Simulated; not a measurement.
# KSe2In, PBE: a self-consistent calculation at fixed positions

Program: an electronic-structure code (development build), plane waves with its own PAW datasets. The cell is a known structure type with other elements put in, at an estimated volume. It was generated, and needn't be a real material.

## Input

Lengths are in Å, energies in eV and positions fractional. Keys for the starting density, mixing and convergence are left out.

```yaml
crystal:
  lattice:
    - [4.202447, 0.0, 0.0]
    - [-2.101223, 3.639433, 0.0]
    - [-2.101223, 1.213144, 7.367327]
  atoms:
    - { symbol: K, position: [0.5, 0.5, 0.5] }
    - { symbol: Se, position: [0.26, 0.74, 0.78] }
    - { symbol: Se, position: [0.74, 0.26, 0.22] }
    - { symbol: In, position: [0.0, 0.0, 0.0] }
kpoints:
  mp_grid: { grid: [5, 5, 3], shift: [0.0, 0.0, 0.5] }
magnetization:
  spin_polarized: false
scf:
  occupations: { method: cold, width: 0.0989 }
  lower_state_search: "off"
hamiltonian:
  pseudopotentials: { kind: paw }
  xc: pbe
basis:
  ecutwfc: 420
```

## Result

- Free energy: -18076.9841 eV per cell, -4519.2460 eV per atom (its zero depends on the PAW datasets)
- Energy extrapolated to zero smearing: -18076.9841 eV per cell
- Valence electrons: 54
- k-points at the start of the run: 24
- Spin: not polarised

Electrons near each atom are the smooth valence density's integral over a sphere (radii in Å: K 1.40, Se 1.40, In 1.40). The spheres may overlap, only waves up to 11 Å⁻¹ are summed, and the values aren't ionic charges.

| Atom | Electrons |
|---|---|
| K 1 | 7.89 |
| Se 2 | 14.96 |
| Se 3 | 14.96 |
| In 4 | 11.17 |

Long-wave Fourier components of the smooth valence density, as the integral over the cell of the density times exp(-iG·r), in electrons:

| h k l | d, Å | Re | Im |
|---|---|---|---|
| 0 0 1 | 7.367 | 9.28 | 0.00 |
| 0 0 2 | 3.684 | -8.18 | 0.00 |
| 0 1 0 | 3.591 | 1.24 | 0.00 |
| 1 0 0 | 3.591 | 1.24 | 0.00 |
| 1 -1 -1 | 3.591 | 1.24 | 0.00 |
| 0 1 1 | 3.457 | -9.56 | 0.00 |
| 1 0 -1 | 3.457 | -9.56 | 0.00 |
| 1 -1 0 | 3.457 | -9.56 | 0.00 |
| 1 0 1 | 3.039 | 34.0 | 0.00 |
| 1 -1 -2 | 3.039 | 34.0 | 0.00 |
| 0 1 -1 | 3.039 | 34.0 | 0.00 |
| 1 0 -2 | 2.810 | -4.11 | 0.00 |
| 0 1 2 | 2.810 | -4.11 | 0.00 |
| 1 -1 1 | 2.810 | -4.11 | 0.00 |

This state isn't known to be the ground state.
